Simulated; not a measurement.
# Li2GaAg, a composed functional: a self-consistent calculation at fixed positions

Program: an electronic-structure code (development build), plane waves with its own PAW datasets. The cell is a known structure type with other elements put in, then strained and with its atoms displaced. It was generated, and needn't be a real material.

## Input

Lengths are in Å, energies in eV and positions fractional. Keys for the starting density, mixing and convergence are left out.

```yaml
crystal:
  lattice:
    - [0.032861, 3.132589, 3.093758]
    - [3.112218, 0.053725, 3.072894]
    - [3.185514, 3.185022, -0.019572]
  atoms:
    - { symbol: Li, position: [0.268815, 0.265176, 0.244387] }
    - { symbol: Li, position: [0.5229, 0.486829, 0.493985] }
    - { symbol: Ga, position: [0.003785, 0.000103, 0.012053] }
    - { symbol: Ag, position: [0.738686, 0.739446, 0.78337] }
kpoints:
  mp_grid: { grid: [3, 3, 3], shift: [0, 0, 0] }
magnetization:
  spin_polarized: false
scf:
  occupations: { method: fermi_dirac }
hamiltonian:
  pseudopotentials: { kind: paw }
  xc:
    exchange: pbe
    correlation: pbe
    exx: { coeff: 0.444, omega: 0.292 }
basis:
  ecutwfc: 420
```

## Result

The hybrid ran on the mesh above. Its free energy and density were then corrected to a 5×5×5 mesh, by adding the change that a PBE run showed between the two meshes.

- Free energy: -11790.8644 eV per cell, -2947.7161 eV per atom (its zero depends on the PAW datasets)
- Valence electrons: 38
- k-points at the start of the run: 14
- Spin: not polarised

Electrons near each atom are the smooth valence density's integral over a sphere (radii in Å: Li 1.40, Ga 1.40, Ag 1.40). The spheres may overlap, only waves up to 11 Å⁻¹ are summed, and the values aren't ionic charges.

| Atom | Electrons |
|---|---|
| Li 1 | 2.80 |
| Li 2 | 2.85 |
| Ga 3 | 11.99 |
| Ag 4 | 18.21 |

Long-wave Fourier components of the smooth valence density, as the integral over the cell of the density times exp(-iG·r), in electrons:

| h k l | d, Å | Re | Im |
|---|---|---|---|
| 0 0 1 | 3.657 | 11.0 | 11.1 |
| 1 1 1 | 3.626 | 7.20 | -13.1 |
| 1 0 0 | 3.577 | 6.61 | 12.1 |
| 0 1 0 | 3.545 | 6.70 | 11.9 |
| 0 1 1 | 3.131 | -3.66 | 1.50 |
| 1 0 1 | 3.131 | -3.68 | 0.84 |
| 1 1 0 | 3.093 | -3.54 | -1.72 |
| 1 1 2 | 2.252 | 19.8 | -4.22 |
| 1 0 -1 | 2.215 | 19.6 | 2.50 |
| 2 1 1 | 2.201 | 19.8 | -1.64 |
| 0 1 -1 | 2.199 | 19.6 | 3.00 |
| 1 2 1 | 2.186 | 19.8 | -1.12 |
| 1 -1 0 | 2.177 | 19.7 | -0.51 |
| 0 1 2 | 1.910 | 2.51 | -7.11 |

This state isn't known to be the ground state.
